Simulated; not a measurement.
# O3Hg, a composed functional: a self-consistent calculation at fixed positions

Program: an electronic-structure code (development build), plane waves with its own PAW datasets. The cell is a known structure type with other elements put in, then strained and with its atoms displaced. It was generated, and needn't be a real material.

## Input

Lengths are in Å, energies in eV and positions fractional. Keys for the starting density, mixing and convergence are left out.

```yaml
crystal:
  lattice:
    - [3.057887, -0.003987, -0.001669]
    - [-1.532396, 2.635915, -0.000726]
    - [-0.001148, -1.759669, 6.309158]
  atoms:
    - { symbol: O, position: [0.541022, 0.998025, 0.509544] }
    - { symbol: O, position: [0.116436, 0.24207, 0.36102] }
    - { symbol: O, position: [0.881542, 0.811262, 0.663331] }
    - { symbol: Hg, position: [0.026992, 0.035784, 0.015868] }
kpoints:
  mp_grid: { grid: [7, 7, 3], shift: [0.0, 0.0, 0.0] }
magnetization:
  spin_polarized: false
scf:
  occupations: { method: tetrahedron }
  lower_state_search: "off"
hamiltonian:
  pseudopotentials: { kind: paw }
  xc: { exchange: { rpw86: 0.64, slater: 0.36 }, correlation: pbe }
basis:
  ecutwfc: 420
```

## Result

- Free energy: -15406.2316 eV per cell, -3851.5579 eV per atom (its zero depends on the PAW datasets)
- Valence electrons: 38
- k-points at the start of the run: 74
- Spin: not polarised

Electrons near each atom are the smooth valence density's integral over a sphere (radii in Å: O 0.95, Hg 1.40). The spheres may overlap, only waves up to 11 Å⁻¹ are summed, and the values aren't ionic charges.

| Atom | Electrons |
|---|---|
| O 1 | 5.12 |
| O 2 | 5.29 |
| O 3 | 5.28 |
| Hg 4 | 18.57 |

Long-wave Fourier components of the smooth valence density, as its integral over the cell times exp(-iG·r), in electrons:

| h k l | d, Å | Re | Im |
|---|---|---|---|
| 0 0 1 | 6.308 | 5.57 | -0.92 |
| 0 0 2 | 3.154 | 14.1 | -2.64 |
| 1 -1 0 | 2.622 | 13.5 | 2.63 |
| 1 0 0 | 2.616 | 12.9 | -0.91 |
| 0 1 -1 | 2.609 | 12.2 | -2.07 |
| 1 -1 1 | 2.549 | 14.1 | -1.53 |
| 1 0 -1 | 2.545 | 15.1 | -1.30 |
| 0 1 0 | 2.537 | 15.6 | -2.64 |
| 1 -1 -1 | 2.311 | 6.41 | -0.80 |
| 1 0 1 | 2.305 | 5.66 | -3.08 |
| 0 1 -2 | 2.303 | 6.00 | 0.29 |
| 1 -1 2 | 2.169 | 0.55 | -0.26 |
| 1 0 -2 | 2.168 | 0.17 | -0.24 |
| 0 1 1 | 2.161 | -0.44 | -1.21 |

This state isn't known to be the ground state.
